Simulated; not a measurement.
# P8Al2, PBE0: a self-consistent calculation at fixed positions

Program: an electronic-structure code (development build), plane waves with its own PAW datasets. The cell is a known structure type with other elements put in, at an estimated volume. It was generated, and needn't be a real material.

## Input

Lengths are in Å, energies in eV and positions fractional. Keys for the starting density, mixing and convergence are left out.

```yaml
crystal:
  lattice:
    - [5.048698, 0.0, 0.0]
    - [0.0, 4.990791, 0.0]
    - [-1.112196, 0.0, 7.302357]
  atoms:
    - { symbol: P, position: [0.7481, 0.2928, 0.7461] }
    - { symbol: P, position: [0.2519, 0.7928, 0.7539] }
    - { symbol: P, position: [0.2519, 0.7072, 0.2539] }
    - { symbol: P, position: [0.7481, 0.2072, 0.2461] }
    - { symbol: P, position: [0.6036, 0.8904, 0.4013] }
    - { symbol: P, position: [0.3964, 0.3904, 0.0987] }
    - { symbol: P, position: [0.3964, 0.1096, 0.5987] }
    - { symbol: P, position: [0.6036, 0.6096, 0.9013] }
    - { symbol: Al, position: [0.0, 0.0, 0.0] }
    - { symbol: Al, position: [0.0, 0.5, 0.5] }
kpoints:
  mp_grid: { grid: [2, 2, 2], shift: [0, 0, 0] }
magnetization:
  spin_polarized: false
scf:
  occupations: { method: fermi_dirac }
hamiltonian:
  pseudopotentials: { kind: paw }
  xc: pbe0
total_charge: 1
basis:
  ecutwfc: 420
```

## Result

The hybrid ran on the mesh above. Its free energy and density were then corrected to a 4×4×3 mesh, by adding the change that a PBE run showed between the two meshes.

- Free energy: -7135.8279 eV per cell, -713.5828 eV per atom (its zero depends on the PAW datasets)
- Valence electrons: 45
- k-points at the start of the run: 8
- Spin: not polarised

Electrons near each atom are the smooth valence density's integral over a sphere (radii in Å: P 1.39, Al 1.40). The spheres may overlap, only waves up to 11 Å⁻¹ are summed, and the values aren't ionic charges.

| Atom | Electrons |
|---|---|
| P 1 | 4.82 |
| P 2 | 4.82 |
| P 3 | 4.82 |
| P 4 | 4.82 |
| P 5 | 4.90 |
| P 6 | 4.90 |
| P 7 | 4.90 |
| P 8 | 4.90 |
| Al 9 | 1.85 |
| Al 10 | 1.85 |

Long-wave Fourier components of the smooth valence density, as its integral over the cell times exp(-iG·r), in electrons:

| h k l | d, Å | Re | Im |
|---|---|---|---|
| 1 0 0 | 4.991 | -7.69 | 0.00 |
| 0 1 1 | 4.120 | -4.69 | 0.00 |
| 0 1 -1 | 4.120 | -4.69 | 0.00 |
| 0 0 2 | 3.651 | -4.99 | 0.00 |
| 1 1 0 | 3.529 | 5.48 | 0.00 |
| 1 -1 0 | 3.529 | -5.48 | 0.00 |
| 1 1 -1 | 3.319 | 0.97 | 0.00 |
| 1 -1 -1 | 3.319 | 0.97 | 0.00 |
| 1 0 -2 | 3.184 | 3.28 | 0.00 |
| 1 1 1 | 3.053 | 8.37 | 0.00 |
| 1 -1 1 | 3.053 | 8.37 | 0.00 |
| 0 1 2 | 2.947 | -4.29 | 0.00 |
| 0 1 -2 | 2.947 | 4.29 | 0.00 |
| 1 0 2 | 2.756 | -3.92 | 0.00 |

This state isn't known to be the ground state.
